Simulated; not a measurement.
# VN, a composed functional: a self-consistent calculation at fixed positions

Program: an electronic-structure code (development build), plane waves with its own PAW datasets. The cell matches entry 9008765 of the Crystallography Open Database, at 1.163 times its volume per atom.

## Input

Lengths are in Å, energies in eV and positions fractional. Keys for the starting density, mixing and convergence are left out.

```yaml
crystal:
  lattice:
    - [0.0, 2.17046, 2.17046]
    - [2.17046, 0.0, 2.17046]
    - [2.17046, 2.17046, 0.0]
  atoms:
    - { symbol: V, position: [0.0, 0.0, 0.0], spin: 2.0 }
    - { symbol: "N", position: [0.5, 0.5, 0.5] }
kpoints:
  mp_grid: { grid: [7, 7, 7], shift: [0, 0, 0] }
magnetization:
  spin_polarized: true
scf:
  occupations: { method: fermi_dirac }
hamiltonian:
  pseudopotentials: { kind: paw }
  xc:
    exchange: pbe
    correlation: pbe
    exx: { coeff: 0.406, omega: 0.317 }
basis:
  ecutwfc: 420
```

## Result

- Free energy: -3296.9490 eV per cell, -1648.4745 eV per atom (its zero depends on the PAW datasets)
- Energy extrapolated to zero smearing: -3296.9487 eV per cell
- Valence electrons: 18
- k-points at the start of the run: 20
- Spin: collinear
- Total spin moment of the cell: about 2.0 μB

Electrons near each atom are the smooth valence density's integral over a sphere (radii in Å: V 1.40, N 1.02). The spheres may overlap, only waves up to 11 Å⁻¹ are summed, and the values aren't ionic charges. The spin moments are the program's own, from other spheres that don't overlap.

| Atom | Electrons | Spin moment, μB |
|---|---|---|
| V 1 | 12.32 | 1.64 |
| N 2 | 5.00 | 0.03 |

Long-wave Fourier components of the smooth valence density, as its integral over the cell times exp(-iG·r), in electrons:

| h k l | d, Å | Re | Im |
|---|---|---|---|
| 0 0 1 | 2.506 | 4.22 | 0.00 |
| 0 1 0 | 2.506 | 4.22 | 0.00 |
| 1 0 0 | 2.506 | 4.22 | 0.00 |
| 1 1 1 | 2.506 | 4.28 | 0.00 |
| 0 1 1 | 2.171 | 8.63 | 0.00 |
| 1 0 1 | 2.171 | 8.63 | 0.00 |
| 1 1 0 | 2.171 | 8.63 | 0.00 |
| 0 1 -1 | 1.535 | 4.86 | 0.00 |
| 1 0 -1 | 1.535 | 4.86 | 0.00 |
| 1 1 2 | 1.535 | 5.09 | 0.00 |
| 1 2 1 | 1.535 | 5.09 | 0.00 |
| 1 -1 0 | 1.535 | 4.86 | 0.00 |
| 2 1 1 | 1.535 | 5.09 | 0.00 |
| 0 1 2 | 1.309 | 2.26 | 0.00 |

This state isn't known to be the ground state.
